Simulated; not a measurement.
# CdBa2, r2SCAN0: a self-consistent calculation at fixed positions

Program: an electronic-structure code (development build), plane waves with its own PAW datasets. The cell is strained, with displaced atoms. It was generated, and needn't be a real material.

## Input

Lengths are in Å, energies in eV and positions fractional. Keys for the starting density, mixing and convergence are left out.

```yaml
crystal:
  lattice:
    - [-0.045846, 4.392887, -0.003149]
    - [4.311494, -0.045846, -0.03933]
    - [2.202793, 2.179123, -7.741295]
  atoms:
    - { symbol: Cd, position: [0.098302, 0.023282, 0.028623] }
    - { symbol: Ba, position: [0.324803, 0.393888, 0.224771] }
    - { symbol: Ba, position: [0.569634, 0.551881, 0.794652] }
kpoints:
  mp_grid: { grid: [3, 3, 1], shift: [0, 0, 0] }
magnetization:
  spin_polarized: false
scf:
  occupations: { method: fermi_dirac, width: 0.0113 }
hamiltonian:
  pseudopotentials: { kind: paw }
  xc: r2scan0
basis:
  ecutwfc: 500
```

## Result

The hybrid ran on the mesh above. Its free energy and density were then corrected to a 4×4×3 mesh, by adding the change that an r2SCAN run showed between the two meshes.

- Free energy: -20196.4234 eV per cell, -6732.1411 eV per atom (its zero depends on the PAW datasets)
- Valence electrons: 40
- k-points at the start of the run: 5
- Spin: not polarised

Electrons near each atom are the smooth valence density's integral over a sphere (radii in Å: Cd 1.40, Ba 1.40). The spheres may overlap, only waves up to 11 Å⁻¹ are summed, and the values aren't ionic charges.

| Atom | Electrons |
|---|---|
| Cd 1 | 18.90 |
| Ba 2 | 7.41 |
| Ba 3 | 7.37 |

Long-wave Fourier components of the smooth valence density, as its integral over the cell times exp(-iG·r), in electrons:

| h k l | d, Å | Re | Im |
|---|---|---|---|
| 0 0 1 | 7.719 | 22.1 | -3.61 |
| 1 0 1 | 4.226 | 2.57 | -14.0 |
| 1 0 0 | 4.223 | 5.85 | -11.9 |
| 0 1 1 | 4.171 | 8.19 | -5.97 |
| 0 1 0 | 4.132 | 6.77 | -3.88 |
| 0 0 2 | 3.860 | 5.82 | -4.36 |
| 1 0 2 | 3.344 | 10.8 | -11.4 |
| 1 0 -1 | 3.338 | 16.8 | -4.65 |
| 0 1 2 | 3.334 | 17.2 | -6.76 |
| 0 1 -1 | 3.275 | 16.4 | 0.94 |
| 1 -1 0 | 3.109 | 19.0 | -5.15 |
| 1 1 1 | 3.044 | 14.2 | -8.11 |
| 1 -1 -1 | 2.896 | 11.9 | -3.85 |
| 1 -1 1 | 2.872 | 13.2 | -7.64 |

This state isn't known to be the ground state.
